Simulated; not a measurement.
# F6PtMn, r2SCAN: a self-consistent calculation at fixed positions

Program: an electronic-structure code (development build), plane waves with its own PAW datasets. The cell is strained, with displaced atoms. It was generated, and needn't be a real material.

## Input

Lengths are in Å, energies in eV and positions fractional. Keys for the starting density, mixing and convergence are left out.

```yaml
crystal:
  lattice:
    - [5.205782, 0.040448, -0.028316]
    - [-2.567862, 4.497109, -0.00709]
    - [-0.04974, -3.034417, 4.800589]
  atoms:
    - { symbol: F, position: [0.248219, 0.889808, 0.751046] }
    - { symbol: F, position: [0.862228, 0.117546, 0.747247] }
    - { symbol: F, position: [0.633137, 0.491357, 0.737723] }
    - { symbol: F, position: [0.754283, 0.102477, 0.233354] }
    - { symbol: F, position: [0.080987, 0.870836, 0.245023] }
    - { symbol: F, position: [0.345151, 0.488994, 0.240893] }
    - { symbol: Pt, position: [0.989069, 0.976917, 0.99436] }
    - { symbol: Mn, position: [0.529216, 0.059414, 0.519017] }
kpoints:
  mp_grid: { grid: [4, 5, 4], shift: [0.0, 0.0, 0.5] }
magnetization:
  spin_polarized: false
scf:
  occupations: { method: fermi_dirac }
  lower_state_search: "off"
hamiltonian:
  pseudopotentials: { kind: paw }
  xc: r2scan
basis:
  ecutwfc: 500
```

## Result

- Free energy: -21294.2455 eV per cell, -2661.7807 eV per atom (its zero depends on the PAW datasets)
- Energy extrapolated to zero smearing: -21294.1303 eV per cell
- Valence electrons: 75
- k-points at the start of the run: 40
- Spin: not polarised

Electrons near each atom are the smooth valence density's integral over a sphere (radii in Å: F 0.96, Pt 1.40, Mn 1.40). The spheres may overlap, only waves up to 11 Å⁻¹ are summed, and the values aren't ionic charges.

| Atom | Electrons |
|---|---|
| F 1 | 6.70 |
| F 2 | 6.72 |
| F 3 | 6.81 |
| F 4 | 6.74 |
| F 5 | 6.75 |
| F 6 | 6.69 |
| Pt 7 | 17.31 |
| Mn 8 | 14.70 |

Long-wave Fourier components of the smooth valence density, as its integral over the cell times exp(-iG·r), in electrons:

| h k l | d, Å | Re | Im |
|---|---|---|---|
| 0 0 1 | 4.786 | 2.46 | 1.98 |
| 0 1 -1 | 4.320 | 1.57 | 4.07 |
| 1 0 0 | 4.312 | 3.68 | 4.26 |
| 1 -1 0 | 4.282 | 3.15 | -2.73 |
| 1 0 -1 | 3.862 | 29.3 | 1.51 |
| 0 1 0 | 3.807 | 29.1 | -2.59 |
| 1 -1 1 | 3.793 | 30.6 | -0.92 |
| 0 1 -2 | 2.823 | 15.2 | -0.68 |
| 1 -1 -1 | 2.808 | 12.7 | 4.35 |
| 1 0 1 | 2.797 | 15.1 | -3.92 |
| 1 1 -1 | 2.624 | 1.52 | -2.78 |
| 2 -1 0 | 2.603 | 7.62 | -1.26 |
| 1 -2 1 | 2.589 | 3.95 | 1.19 |
| 1 0 -2 | 2.443 | -3.06 | -1.75 |

This state isn't known to be the ground state.
